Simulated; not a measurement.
# CuMnF2, revPBE: a self-consistent calculation at fixed positions

Program: an electronic-structure code (development build), plane waves with its own PAW datasets. The cell is a known structure type with other elements put in, at an estimated volume. It was generated, and needn't be a real material.

## Input

Lengths are in Å, energies in eV and positions fractional. Keys for the starting density, mixing and convergence are left out.

```yaml
crystal:
  lattice:
    - [0.0, 3.03014336, 0.0]
    - [2.90511295, -1.51507168, 0.0]
    - [1.56204762, 0.0, -5.99677371]
  atoms:
    - { symbol: Cu, position: [0.5, 0.0, 0.5] }
    - { symbol: Mn, position: [0.0, 0.0, 0.0] }
    - { symbol: F, position: [0.416, 0.832, 0.857] }
    - { symbol: F, position: [0.584, 0.168, 0.143] }
kpoints:
  mp_grid: { grid: [7, 6, 3], shift: [0.5, 0.0, 0.0] }
magnetization:
  spin_polarized: false
scf:
  occupations: { method: fermi_dirac }
  lower_state_search: "off"
hamiltonian:
  pseudopotentials: { kind: paw }
  xc: revpbe
basis:
  ecutwfc: 420
```

## Result

- Free energy: -12146.5629 eV per cell, -3036.6407 eV per atom (its zero depends on the PAW datasets)
- Energy extrapolated to zero smearing: -12146.4500 eV per cell
- Valence electrons: 48
- k-points at the start of the run: 64
- Spin: not polarised

Electrons near each atom are the smooth valence density's integral over a sphere (radii in Å: Cu 1.40, Mn 1.40, F 0.96). The spheres may overlap, only waves up to 11 Å⁻¹ are summed, and the values aren't ionic charges.

| Atom | Electrons |
|---|---|
| Cu 1 | 18.13 |
| Mn 2 | 15.30 |
| F 3 | 6.80 |
| F 4 | 6.80 |

Long-wave Fourier components of the smooth valence density, as its integral over the cell times exp(-iG·r), in electrons:

| h k l | d, Å | Re | Im |
|---|---|---|---|
| 0 0 1 | 5.997 | 3.91 | 0.00 |
| 0 0 2 | 2.998 | 22.6 | 0.00 |
| 0 1 1 | 2.835 | -7.98 | 0.00 |
| 0 1 0 | 2.811 | 29.3 | 0.00 |
| 1 0 0 | 2.667 | -12.8 | 0.00 |
| 1 -1 0 | 2.667 | -12.8 | 0.00 |
| 1 0 1 | 2.553 | 21.4 | 0.00 |
| 1 -1 -1 | 2.553 | 21.4 | 0.00 |
| 0 1 2 | 2.371 | 12.8 | 0.00 |
| 1 0 -1 | 2.336 | 13.0 | 0.00 |
| 1 -1 1 | 2.336 | 13.0 | 0.00 |
| 0 1 -1 | 2.330 | 5.08 | 0.00 |
| 1 0 2 | 2.123 | 1.82 | 0.00 |
| 1 -1 -2 | 2.123 | 1.82 | 0.00 |

This state isn't known to be the ground state.
